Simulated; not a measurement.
# Sb2Te4Ga, PBEsol with spin-orbit coupling: a self-consistent calculation at fixed positions

Program: an electronic-structure code (development build), plane waves with its own PAW datasets. The cell is a known structure type with other elements put in, at an estimated volume. It was generated, and needn't be a real material.

## Input

Lengths are in Å, energies in eV and positions fractional. Keys for the starting density, mixing and convergence are left out.

```yaml
crystal:
  lattice:
    - [4.228232, 0.0, 0.0]
    - [-2.114116, 3.661757, 0.0]
    - [-2.114116, 1.220586, 13.636293]
  atoms:
    - { symbol: Sb, position: [0.432, 0.568, 0.296] }
    - { symbol: Sb, position: [0.568, 0.432, 0.704] }
    - { symbol: Te, position: [0.146, 0.854, 0.438] }
    - { symbol: Te, position: [0.854, 0.146, 0.562] }
    - { symbol: Ga, position: [0.0, 0.0, 0.0] }
    - { symbol: Te, position: [0.284, 0.716, 0.852] }
    - { symbol: Te, position: [0.716, 0.284, 0.148] }
kpoints:
  mp_grid: { grid: [5, 5, 2], shift: [0.0, 0.0, 0.5] }
magnetization:
  noncollinear: true
  spin_orbit: true
scf:
  occupations: { method: fermi_dirac }
hamiltonian:
  pseudopotentials: { kind: paw_fr }
  xc: pbesol
basis:
  ecutwfc: 420
```

## Result

- Free energy: -44180.8085 eV per cell, -6311.5441 eV per atom (its zero depends on the PAW datasets)
- Energy extrapolated to zero smearing: -44180.7513 eV per cell
- Valence electrons: 107
- k-points at the start of the run: 15
- Spin: spinor wavefunctions, with every site's spin moment under 0.01 μB

Electrons near each atom are the smooth valence density's integral over a sphere (radii in Å: Sb 1.40, Te 1.40, Ga 1.40). The spheres may overlap, only waves up to 11 Å⁻¹ are summed, and the values aren't ionic charges.

| Atom | Electrons |
|---|---|
| Sb 1 | 12.90 |
| Sb 2 | 12.90 |
| Te 3 | 14.10 |
| Te 4 | 14.10 |
| Ga 5 | 11.61 |
| Te 6 | 14.02 |
| Te 7 | 14.02 |

Long-wave Fourier components of the smooth valence density, as its integral over the cell times exp(-iG·r), in electrons:

| h k l | d, Å | Re | Im |
|---|---|---|---|
| 0 0 1 | 13.636 | -5.69 | 0.00 |
| 0 0 2 | 6.818 | 1.76 | 0.00 |
| 0 0 3 | 4.545 | -4.52 | 0.00 |
| 0 1 1 | 3.604 | -2.15 | 0.00 |
| 1 0 -1 | 3.604 | -2.15 | 0.00 |
| 1 -1 0 | 3.604 | -2.14 | 0.00 |
| 0 1 -1 | 3.447 | 2.65 | 0.00 |
| 1 0 1 | 3.447 | 2.65 | 0.00 |
| 1 -1 -2 | 3.447 | 2.65 | 0.00 |
| 0 0 4 | 3.409 | 0.16 | 0.00 |
| 0 1 2 | 3.342 | -0.72 | 0.00 |
| 1 0 -2 | 3.342 | -0.72 | 0.00 |
| 1 -1 1 | 3.342 | -0.72 | 0.00 |
| 0 1 -2 | 3.103 | 65.4 | 0.00 |

This state isn't known to be the ground state.
